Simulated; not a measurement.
# Al6Zr2, HSE06: a self-consistent calculation at fixed positions

Program: an electronic-structure code (development build), plane waves with its own PAW datasets. The cell is strained, with displaced atoms. It was generated, and needn't be a real material.

## Input

Lengths are in Å, energies in eV and positions fractional. Keys for the starting density, mixing and convergence are left out.

```yaml
crystal:
  lattice:
    - [-0.009621, 3.93784, -0.000197]
    - [3.962313, -0.009621, -0.049729]
    - [2.083815, 1.964536, -8.635655]
  atoms:
    - { symbol: Al, position: [0.771324, 0.27192, 0.544485] }
    - { symbol: Al, position: [0.229031, 0.649861, 0.516054] }
    - { symbol: Zr, position: [0.189365, 0.212428, 0.726367] }
    - { symbol: Zr, position: [0.905649, 0.851319, 0.237078] }
    - { symbol: Al, position: [0.582175, 0.967948, 0.012067] }
    - { symbol: Al, position: [0.038012, 0.525524, 0.042413] }
    - { symbol: Al, position: [0.416502, 0.421288, 0.261633] }
    - { symbol: Al, position: [0.641529, 0.687167, 0.706358] }
kpoints:
  mp_grid: { grid: [3, 3, 1], shift: [0, 0, 0] }
magnetization:
  spin_polarized: false
scf:
  occupations: { method: fermi_dirac }
hamiltonian:
  pseudopotentials: { kind: paw }
  xc: hse06
basis:
  ecutwfc: 420
```

## Result

The hybrid ran on the mesh above. Its free energy and density were then corrected to a 5×5×2 mesh, by adding the change that a PBE run showed between the two meshes.

- Free energy: -11597.0429 eV per cell, -1449.6304 eV per atom (its zero depends on the PAW datasets)
- Valence electrons: 42
- k-points at the start of the run: 5
- Spin: not polarised

Electrons near each atom are the smooth valence density's integral over a sphere (radii in Å: Al 1.40, Zr 1.40). The spheres may overlap, only waves up to 11 Å⁻¹ are summed, and the values aren't ionic charges.

| Atom | Electrons |
|---|---|
| Al 1 | 2.77 |
| Al 2 | 2.80 |
| Zr 3 | 10.56 |
| Zr 4 | 10.42 |
| Al 5 | 2.25 |
| Al 6 | 2.41 |
| Al 7 | 2.39 |
| Al 8 | 2.53 |

Long-wave Fourier components of the smooth valence density, as its integral over the cell times exp(-iG·r), in electrons:

| h k l | d, Å | Re | Im |
|---|---|---|---|
| 0 0 1 | 8.609 | -1.61 | -0.08 |
| 0 0 2 | 4.304 | -13.6 | -6.47 |
| 0 1 1 | 3.882 | 13.7 | -0.07 |
| 0 1 0 | 3.840 | 3.88 | -0.56 |
| 1 0 1 | 3.839 | 9.85 | -1.84 |
| 1 0 0 | 3.838 | 7.93 | -2.20 |
| 0 1 2 | 3.299 | -5.72 | 0.27 |
| 1 0 2 | 3.247 | -7.04 | 0.41 |
| 1 0 -1 | 3.247 | -8.48 | 4.28 |
| 0 1 -1 | 3.223 | -9.86 | 3.63 |
| 0 0 3 | 2.870 | 1.51 | 0.59 |
| 1 -1 0 | 2.800 | 9.88 | -0.45 |
| 1 1 1 | 2.786 | 8.57 | -3.65 |
| 1 -1 -1 | 2.676 | 2.15 | -0.49 |

This state isn't known to be the ground state.
